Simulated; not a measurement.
# PbHgSc3, r2SCAN: a self-consistent calculation at fixed positions

Program: an electronic-structure code (development build), plane waves with its own PAW datasets. The cell is a known structure type with other elements put in, at an estimated volume. It was generated, and needn't be a real material.

## Input

Lengths are in Å, energies in eV and positions fractional. Keys for the starting density, mixing and convergence are left out.

```yaml
crystal:
  lattice:
    - [4.954006, 0.0, 0.0]
    - [0.0, 4.954006, 0.0]
    - [0.0, 0.0, 4.954006]
  atoms:
    - { symbol: Pb, position: [0.0, 0.0, 0.0] }
    - { symbol: Hg, position: [0.5, 0.5, 0.5] }
    - { symbol: Sc, position: [0.0, 0.5, 0.5] }
    - { symbol: Sc, position: [0.5, 0.0, 0.5] }
    - { symbol: Sc, position: [0.5, 0.5, 0.0] }
kpoints:
  mp_grid: { grid: [4, 4, 4], shift: [0.0, 0.0, 0.0] }
magnetization:
  spin_polarized: false
scf:
  occupations: { method: fermi_dirac, width: 0.0766 }
  lower_state_search: "off"
hamiltonian:
  pseudopotentials: { kind: paw }
  xc: r2scan
basis:
  ecutwfc: 500
```

## Result

- Free energy: -32169.6305 eV per cell, -6433.9261 eV per atom (its zero depends on the PAW datasets)
- Energy extrapolated to zero smearing: -32169.6126 eV per cell
- Valence electrons: 67
- k-points at the start of the run: 10
- Spin: not polarised

Electrons near each atom are the smooth valence density's integral over a sphere (radii in Å: Pb 1.40, Hg 1.40, Sc 1.40). The spheres may overlap, only waves up to 11 Å⁻¹ are summed, and the values aren't ionic charges.

| Atom | Electrons |
|---|---|
| Pb 1 | 12.05 |
| Hg 2 | 19.44 |
| Sc 3 | 9.63 |
| Sc 4 | 9.63 |
| Sc 5 | 9.63 |

Long-wave Fourier components of the smooth valence density, as its integral over the cell times exp(-iG·r), in electrons:

| h k l | d, Å | Re | Im |
|---|---|---|---|
| 0 0 1 | 4.954 | -14.4 | 0.00 |
| 0 1 0 | 4.954 | -14.4 | 0.00 |
| 1 0 0 | 4.954 | -14.4 | 0.00 |
| 0 1 1 | 3.503 | 15.8 | 0.00 |
| 0 1 -1 | 3.503 | 15.8 | 0.00 |
| 1 0 1 | 3.503 | 15.8 | 0.00 |
| 1 0 -1 | 3.503 | 15.8 | 0.00 |
| 1 1 0 | 3.503 | 15.8 | 0.00 |
| 1 -1 0 | 3.503 | 15.8 | 0.00 |
| 1 1 1 | 2.860 | 13.2 | 0.00 |
| 1 1 -1 | 2.860 | 13.2 | 0.00 |
| 1 -1 1 | 2.860 | 13.2 | 0.00 |
| 1 -1 -1 | 2.860 | 13.2 | 0.00 |
| 0 0 2 | 2.477 | 31.8 | 0.00 |

This state isn't known to be the ground state.
